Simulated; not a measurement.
# NaF6P, a composed functional: a self-consistent calculation at fixed positions

Program: an electronic-structure code (development build), plane waves with its own PAW datasets. The cell is a slab in vacuum. It was generated, and needn't be a real material.

## Input

Lengths are in Å, energies in eV and positions fractional. Keys for the starting density, mixing and convergence are left out.

```yaml
crystal:
  lattice:
    - [5.237112, 0.0, 0.0]
    - [2.600181, -4.530045, 0.0]
    - [0.0, 0.0, 20.41352961]
  atoms:
    - { symbol: Na, position: [0.714037, 0.693998, 0.52222712] }
    - { symbol: F, position: [0.89714, 0.294794, 0.4582009] }
    - { symbol: F, position: [0.510192, 0.503374, 0.58321204] }
    - { symbol: F, position: [0.503071, 0.093006, 0.58192287] }
    - { symbol: F, position: [0.895649, 0.895975, 0.4594049] }
    - { symbol: F, position: [0.303677, 0.898243, 0.46003748] }
    - { symbol: F, position: [0.095788, 0.50049, 0.58360949] }
    - { symbol: P, position: [0.023882, 0.037367, 0.41639051] }
kpoints:
  mp_grid: { grid: [4, 4, 1], shift: [0.5, 0.5, 0.0] }
magnetization:
  spin_polarized: false
scf:
  occupations: { method: fermi_dirac, width: 0.1061 }
  lower_state_search: "off"
hamiltonian:
  pseudopotentials: { kind: paw }
  xc: { exchange: { rpbe: 0.81, rpw86: 0.19 }, correlation: lda }
efield:
  axis: 3
  dipole_correction: true
basis:
  ecutwfc: 420
```

## Result

- Free energy: -7196.5697 eV per cell, -899.5712 eV per atom (its zero depends on the PAW datasets)
- Energy extrapolated to zero smearing: -7196.4250 eV per cell
- Valence electrons: 56
- k-points at the start of the run: 8
- Spin: not polarised

Electrons near each atom are the smooth valence density's integral over a sphere (radii in Å: Na 1.40, F 0.96, P 1.39). The spheres may overlap, only waves up to 11 Å⁻¹ are summed, and the values aren't ionic charges.

| Atom | Electrons |
|---|---|
| Na 1 | 8.58 |
| F 2 | 6.97 |
| F 3 | 6.43 |
| F 4 | 6.43 |
| F 5 | 6.92 |
| F 6 | 6.88 |
| F 7 | 6.44 |
| P 8 | 9.51 |

Long-wave Fourier components of the smooth valence density, as its integral over the cell times exp(-iG·r), in electrons:

| h k l | d, Å | Re | Im |
|---|---|---|---|
| 0 0 1 | 20.413 | -51.3 | 4.18 |
| 0 0 2 | 10.207 | 38.6 | -6.56 |
| 0 0 3 | 6.804 | -21.9 | 5.91 |
| 0 0 4 | 5.103 | 5.41 | -1.93 |
| 1 0 0 | 4.542 | 1.70 | 5.59 |
| 0 1 0 | 4.530 | 1.19 | 4.70 |
| 1 1 0 | 4.526 | -2.00 | -4.44 |
| 1 0 1 | 4.434 | -1.16 | -13.2 |
| 1 0 -1 | 4.434 | -2.67 | 1.44 |
| 0 1 1 | 4.423 | -0.85 | -12.6 |
| 0 1 -1 | 4.423 | -2.13 | 2.44 |
| 1 1 1 | 4.419 | -2.70 | -0.82 |
| 1 1 -1 | 4.419 | 6.75 | 10.5 |
| 1 0 2 | 4.150 | 1.40 | 19.4 |

This state isn't known to be the ground state.
